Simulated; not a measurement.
# RuMn3N, a composed functional: a self-consistent calculation at fixed positions

Program: an electronic-structure code (development build), plane waves with its own PAW datasets. The cell is a known structure type with other elements put in, at an estimated volume. It was generated, and needn't be a real material.

## Input

Lengths are in Å, energies in eV and positions fractional. Keys for the starting density, mixing and convergence are left out.

```yaml
crystal:
  lattice:
    - [3.937492, 0.0, 0.0]
    - [0.0, 3.937492, 0.0]
    - [0.0, 0.0, 3.937492]
  atoms:
    - { symbol: Ru, position: [0.0, 0.0, 0.0], spin: 2.0 }
    - { symbol: Mn, position: [0.0, 0.5, 0.5], spin: 4.5 }
    - { symbol: Mn, position: [0.5, 0.0, 0.5], spin: 4.5 }
    - { symbol: Mn, position: [0.5, 0.5, 0.0], spin: 4.5 }
    - { symbol: "N", position: [0.5, 0.5, 0.5] }
kpoints:
  mp_grid: { grid: [3, 3, 3], shift: [0, 0, 0] }
magnetization:
  spin_polarized: true
scf:
  occupations: { method: fermi_dirac }
hamiltonian:
  pseudopotentials: { kind: paw }
  xc:
    exchange: hjs_pbesol
    correlation: pbesol
    exx: { coeff: 0.153, omega: 0.219 }
basis:
  ecutwfc: 420
```

## Result

The hybrid ran on the mesh above. Its free energy and density were then corrected to a 5×5×5 mesh, by adding the change that a PBEsol run showed between the two meshes.

- Free energy: -17828.2553 eV per cell, -3565.6511 eV per atom (its zero depends on the PAW datasets)
- Valence electrons: 66
- Spin: collinear
- Total spin moment of the cell: about 3.5 μB

Electrons near each atom are the smooth valence density's integral over a sphere (radii in Å: Ru 1.40, Mn 1.40, N 1.02). The spheres may overlap, only waves up to 11 Å⁻¹ are summed, and the values aren't ionic charges. The spin moments are the program's own, from other spheres that don't overlap.

| Atom | Electrons | Spin moment, μB |
|---|---|---|
| Ru 1 | 15.11 | 0.51 |
| Mn 2 | 14.82 | -3.15 |
| Mn 3 | 14.83 | 3.17 |
| Mn 4 | 14.83 | 3.17 |
| N 5 | 5.18 | -0.01 |

Long-wave Fourier components of the smooth valence density, as its integral over the cell times exp(-iG·r), in electrons:

| h k l | d, Å | Re | Im |
|---|---|---|---|
| 0 0 1 | 3.938 | -3.97 | 0.00 |
| 0 1 0 | 3.938 | -3.97 | 0.00 |
| 1 0 0 | 3.938 | -4.01 | 0.00 |
| 0 1 1 | 2.784 | 2.26 | 0.00 |
| 0 1 -1 | 2.784 | 2.26 | 0.00 |
| 1 0 1 | 2.784 | 2.25 | 0.00 |
| 1 0 -1 | 2.784 | 2.25 | 0.00 |
| 1 1 0 | 2.784 | 2.25 | 0.00 |
| 1 -1 0 | 2.784 | 2.25 | 0.00 |
| 1 1 1 | 2.273 | 29.7 | 0.00 |
| 1 1 -1 | 2.273 | 29.7 | 0.00 |
| 1 -1 1 | 2.273 | 29.7 | 0.00 |
| 1 -1 -1 | 2.273 | 29.7 | 0.00 |
| 0 0 2 | 1.969 | 29.7 | 0.00 |

This state isn't known to be the ground state.
